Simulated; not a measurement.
# Ag2La2Sb4, HSE06: a self-consistent calculation at fixed positions

Program: an electronic-structure code (development build), plane waves with its own PAW datasets. The cell is strained, with displaced atoms. It was generated, and needn't be a real material.

## Input

Lengths are in Å, energies in eV and positions fractional. Keys for the starting density, mixing and convergence are left out.

```yaml
crystal:
  lattice:
    - [4.528919, -0.097901, 0.174063]
    - [-0.097901, 4.357741, 0.092654]
    - [0.430746, 0.229287, 11.13987]
  atoms:
    - { symbol: Ag, position: [0.740824, 0.197232, 0.988638] }
    - { symbol: Ag, position: [0.278833, 0.763853, 0.969768] }
    - { symbol: La, position: [0.229692, 0.26369, 0.772933] }
    - { symbol: La, position: [0.761579, 0.725804, 0.23796] }
    - { symbol: Sb, position: [0.29612, 0.235843, 0.305074] }
    - { symbol: Sb, position: [0.739004, 0.731348, 0.683315] }
    - { symbol: Sb, position: [0.763845, 0.191714, 0.50241] }
    - { symbol: Sb, position: [0.212551, 0.762471, 0.496203] }
kpoints:
  mp_grid: { grid: [3, 3, 1], shift: [0, 0, 0] }
magnetization:
  spin_polarized: false
scf:
  occupations: { method: fermi_dirac, width: 0.024 }
hamiltonian:
  pseudopotentials: { kind: paw }
  xc: hse06
basis:
  ecutwfc: 420
```

## Result

The hybrid ran on the mesh above. Its free energy and density were then corrected to a 4×4×2 mesh, by adding the change that a PBE run showed between the two meshes.

- Free energy: -53652.3070 eV per cell, -6706.5384 eV per atom (its zero depends on the PAW datasets)
- Valence electrons: 120
- k-points at the start of the run: 5
- Spin: not polarised

Electrons near each atom are the smooth valence density's integral over a sphere (radii in Å: Ag 1.40, La 1.40, Sb 1.40). The spheres may overlap, only waves up to 11 Å⁻¹ are summed, and the values aren't ionic charges.

| Atom | Electrons |
|---|---|
| Ag 1 | 17.99 |
| Ag 2 | 18.01 |
| La 3 | 8.16 |
| La 4 | 8.15 |
| Sb 5 | 13.26 |
| Sb 6 | 13.27 |
| Sb 7 | 13.16 |
| Sb 8 | 13.16 |

Long-wave Fourier components of the smooth valence density, as its integral over the cell times exp(-iG·r), in electrons:

| h k l | d, Å | Re | Im |
|---|---|---|---|
| 0 0 1 | 11.107 | -0.64 | 4.20 |
| 0 0 2 | 5.553 | 23.7 | 8.58 |
| 1 0 0 | 4.515 | -2.86 | 0.96 |
| 0 1 0 | 4.351 | 9.47 | 1.39 |
| 1 0 1 | 4.302 | -12.3 | 0.91 |
| 0 1 1 | 4.114 | -8.48 | -2.40 |
| 1 0 -1 | 4.073 | 1.40 | -3.08 |
| 0 1 -1 | 3.992 | 11.6 | -0.22 |
| 0 0 3 | 3.702 | 21.1 | 13.1 |
| 1 0 2 | 3.646 | 21.9 | -0.30 |
| 0 1 2 | 3.502 | 22.9 | 3.85 |
| 1 0 -2 | 3.376 | -17.1 | 3.86 |
| 0 1 -2 | 3.354 | -0.32 | -1.07 |
| 1 -1 0 | 3.209 | -16.6 | 2.05 |

This state isn't known to be the ground state.
